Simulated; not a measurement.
# O8Be6Sr2, r2SCAN: a self-consistent calculation at fixed positions

Program: an electronic-structure code (development build), plane waves with its own PAW datasets. The cell is a known structure type with other elements put in, at an estimated volume, with no exact symmetry. It was generated, and needn't be a real material.

## Input

Lengths are in Å, energies in eV and positions fractional. Keys for the starting density, mixing and convergence are left out.

```yaml
crystal:
  lattice:
    - [4.65356229, -0.00120239, 0.01328067]
    - [-2.32782272, 3.96176001, 0.04629531]
    - [0.02580429, 0.11876206, 8.78696756]
  atoms:
    - { symbol: O, position: [0.677671, 0.337917, 0.237919] }
    - { symbol: O, position: [0.349686, 0.660432, 0.757632] }
    - { symbol: Be, position: [0.021859, 0.006751, 0.999878] }
    - { symbol: Be, position: [0.006812, 0.01708, 0.508109] }
    - { symbol: O, position: [0.660609, 0.003788, 0.99916] }
    - { symbol: O, position: [0.345807, 0.346796, 0.499559] }
    - { symbol: O, position: [0.004827, 0.677032, 0.008686] }
    - { symbol: O, position: [0.660351, 0.985552, 0.49386] }
    - { symbol: O, position: [0.33015, 0.340427, 0.005089] }
    - { symbol: O, position: [0.029384, 0.681887, 0.50482] }
    - { symbol: Sr, position: [0.339464, 0.658763, 0.245682] }
    - { symbol: Sr, position: [0.64006, 0.326418, 0.748885] }
    - { symbol: Be, position: [0.330279, 0.661283, 0.571213] }
    - { symbol: Be, position: [0.322616, 0.650039, 0.931551] }
    - { symbol: Be, position: [0.653968, 0.322324, 0.078928] }
    - { symbol: Be, position: [0.660104, 0.337014, 0.435559] }
kpoints:
  mp_grid: { grid: [5, 5, 2], shift: [0.0, 0.0, 0.0] }
magnetization:
  spin_polarized: false
scf:
  occupations: { method: fermi_dirac }
  lower_state_search: "off"
hamiltonian:
  pseudopotentials: { kind: paw }
  xc: r2scan
basis:
  ecutwfc: 500
```

## Result

- Free energy: -12244.6720 eV per cell, -765.2920 eV per atom (its zero depends on the PAW datasets)
- Energy extrapolated to zero smearing: -12244.6720 eV per cell
- Valence electrons: 80
- k-points at the start of the run: 26
- Spin: not polarised

Electrons near each atom are the smooth valence density's integral over a sphere (radii in Å: O 0.95, Be 1.31, Sr 1.40). The spheres may overlap, only waves up to 11 Å⁻¹ are summed, and the values aren't ionic charges.

| Atom | Electrons |
|---|---|
| O 1 | 5.89 |
| O 2 | 5.85 |
| Be 3 | 4.94 |
| Be 4 | 4.56 |
| O 5 | 5.87 |
| O 6 | 5.97 |
| O 7 | 5.92 |
| O 8 | 5.92 |
| O 9 | 5.98 |
| O 10 | 5.90 |
| Sr 11 | 8.09 |
| Sr 12 | 8.08 |
| Be 13 | 4.90 |
| Be 14 | 4.90 |
| Be 15 | 5.24 |
| Be 16 | 3.94 |

Long-wave Fourier components of the smooth valence density, as the integral over the cell of the density times exp(-iG·r), in electrons:

| h k l | d, Å | Re | Im |
|---|---|---|---|
| 0 0 1 | 8.784 | 0.95 | -0.51 |
| 0 0 2 | 4.392 | 13.1 | -1.77 |
| 1 -1 0 | 4.013 | -10.2 | 0.84 |
| 1 0 0 | 4.011 | -13.6 | -1.39 |
| 0 1 0 | 3.960 | -11.8 | 0.63 |
| 1 0 1 | 3.675 | 0.84 | -0.81 |
| 1 -1 -1 | 3.662 | -0.53 | -1.30 |
| 0 1 1 | 3.647 | -0.31 | -0.35 |
| 1 -1 1 | 3.639 | -0.13 | 0.67 |
| 1 0 -1 | 3.623 | -0.53 | 1.61 |
| 0 1 -1 | 3.574 | -0.23 | -1.08 |
| 1 0 2 | 2.990 | 10.2 | -1.85 |
| 0 1 2 | 2.981 | 9.66 | 2.21 |
| 1 -1 -2 | 2.976 | 10.1 | -0.21 |

This state isn't known to be the ground state.
